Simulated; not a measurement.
# Au4I4, r2SCAN: a self-consistent calculation at fixed positions

Program: an electronic-structure code (development build), plane waves with its own PAW datasets. The cell is strained, with displaced atoms. It was generated, and needn't be a real material.

## Input

Lengths are in Å, energies in eV and positions fractional. Keys for the starting density, mixing and convergence are left out.

```yaml
crystal:
  lattice:
    - [4.422381, 0.005931, 0.004405]
    - [0.005931, 4.416536, -0.003445]
    - [0.013903, -0.010874, 13.89466]
  atoms:
    - { symbol: Au, position: [0.925009, 0.903925, 0.996213] }
    - { symbol: Au, position: [0.439334, 0.995993, 0.498983] }
    - { symbol: Au, position: [0.458803, 0.471495, 0.987152] }
    - { symbol: Au, position: [0.988199, 0.495533, 0.505596] }
    - { symbol: I, position: [0.190326, 0.288741, 0.158249] }
    - { symbol: I, position: [0.296989, 0.250594, 0.653051] }
    - { symbol: I, position: [0.793104, 0.733557, 0.335759] }
    - { symbol: I, position: [0.706498, 0.703899, 0.82142] }
kpoints:
  mp_grid: { grid: [4, 4, 2], shift: [0.5, 0.0, 0.0] }
magnetization:
  spin_polarized: false
scf:
  occupations: { method: gaussian, width: 0.0368 }
  lower_state_search: "off"
hamiltonian:
  pseudopotentials: { kind: paw }
  xc: r2scan
basis:
  ecutwfc: 500
```

## Result

- Free energy: -82765.5703 eV per cell, -10345.6963 eV per atom (its zero depends on the PAW datasets)
- Energy extrapolated to zero smearing: -82765.5703 eV per cell
- Valence electrons: 144
- k-points at the start of the run: 16
- Spin: not polarised

Electrons near each atom are the smooth valence density's integral over a sphere (radii in Å: Au 1.40, I 1.40). The spheres may overlap, only waves up to 11 Å⁻¹ are summed, and the values aren't ionic charges.

| Atom | Electrons |
|---|---|
| Au 1 | 17.65 |
| Au 2 | 17.78 |
| Au 3 | 17.71 |
| Au 4 | 17.74 |
| I 5 | 15.00 |
| I 6 | 15.14 |
| I 7 | 15.02 |
| I 8 | 15.04 |

Long-wave Fourier components of the smooth valence density, as its integral over the cell times exp(-iG·r), in electrons:

| h k l | d, Å | Re | Im |
|---|---|---|---|
| 0 0 1 | 13.895 | -1.81 | 2.85 |
| 0 0 2 | 6.947 | 40.5 | -0.25 |
| 0 0 3 | 4.631 | -0.40 | 3.80 |
| 1 0 0 | 4.422 | 0.86 | -0.97 |
| 0 1 0 | 4.417 | -10.6 | 5.57 |
| 1 0 1 | 4.216 | -1.05 | -6.28 |
| 1 0 -1 | 4.212 | -0.28 | 19.9 |
| 0 1 -1 | 4.211 | -4.84 | 6.19 |
| 0 1 1 | 4.207 | -4.90 | 4.05 |
| 1 0 2 | 3.734 | -39.3 | -8.54 |
| 0 1 -2 | 3.730 | 42.7 | 3.01 |
| 1 0 -2 | 3.727 | 39.2 | -2.40 |
| 0 1 2 | 3.724 | -39.0 | -0.10 |
| 0 0 4 | 3.474 | 26.5 | -0.95 |

This state isn't known to be the ground state.
